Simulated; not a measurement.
# Sb2Sm2Ca2, r2SCAN: a self-consistent calculation at fixed positions

Program: an electronic-structure code (development build), plane waves with its own PAW datasets. The cell is disordered. It was generated, and needn't be a real material.

## Input

Lengths are in Å, energies in eV and positions fractional. Keys for the starting density, mixing and convergence are left out.

```yaml
crystal:
  lattice:
    - [5.756926, -0.354175, 0.804176]
    - [0.608907, 6.802986, 0.735829]
    - [-1.138739, -0.957173, 5.056255]
  atoms:
    - { symbol: Sb, position: [0.594646, 0.989031, 0.295358] }
    - { symbol: Sb, position: [0.150834, 0.183297, 0.341634] }
    - { symbol: Sm, position: [0.697352, 0.466508, 0.417605] }
    - { symbol: Sm, position: [0.916173, 0.973098, 0.818145] }
    - { symbol: Ca, position: [0.178062, 0.722469, 0.310122] }
    - { symbol: Ca, position: [0.329926, 0.364757, 0.875704] }
kpoints:
  mp_grid: { grid: [3, 3, 4], shift: [0.5, 0.0, 0.5] }
magnetization:
  spin_polarized: false
scf:
  occupations: { method: gaussian, width: 0.0419 }
  lower_state_search: standard
hamiltonian:
  pseudopotentials: { kind: paw }
  xc: r2scan
basis:
  ecutwfc: 500
```

## Result

- Free energy: -33149.5634 eV per cell, -5524.9272 eV per atom (its zero depends on the PAW datasets)
- Energy extrapolated to zero smearing: -33149.5597 eV per cell
- Valence electrons: 82
- k-points at the start of the run: 18
- Spin: not polarised

Electrons near each atom are the smooth valence density's integral over a sphere (radii in Å: Sb 1.40, Sm 1.40, Ca 1.40). The spheres may overlap, only waves up to 11 Å⁻¹ are summed, and the values aren't ionic charges.

| Atom | Electrons |
|---|---|
| Sb 1 | 13.17 |
| Sb 2 | 13.26 |
| Sm 3 | 13.69 |
| Sm 4 | 13.69 |
| Ca 5 | 8.46 |
| Ca 6 | 8.42 |

Long-wave Fourier components of the smooth valence density, as its integral over the cell times exp(-iG·r), in electrons:

| h k l | d, Å | Re | Im |
|---|---|---|---|
| 0 1 0 | 6.833 | 11.7 | -9.81 |
| 1 0 0 | 5.806 | 3.62 | 1.32 |
| 0 0 1 | 5.234 | -13.2 | -18.8 |
| 1 1 0 | 4.505 | 2.50 | 4.38 |
| 0 1 -1 | 4.357 | 6.37 | 3.25 |
| 1 -1 0 | 4.348 | 14.3 | 1.74 |
| 1 0 -1 | 4.023 | 5.59 | -14.1 |
| 0 1 1 | 3.979 | 4.72 | 0.54 |
| 1 0 1 | 3.765 | -0.33 | 3.09 |
| 1 1 -1 | 3.623 | 14.0 | 5.44 |
| 0 2 0 | 3.417 | 14.6 | 5.22 |
| 1 -1 1 | 3.361 | 3.17 | 24.8 |
| 1 -1 -1 | 3.329 | 8.74 | -7.89 |
| 1 1 1 | 3.238 | -11.9 | 25.1 |

This state isn't known to be the ground state.
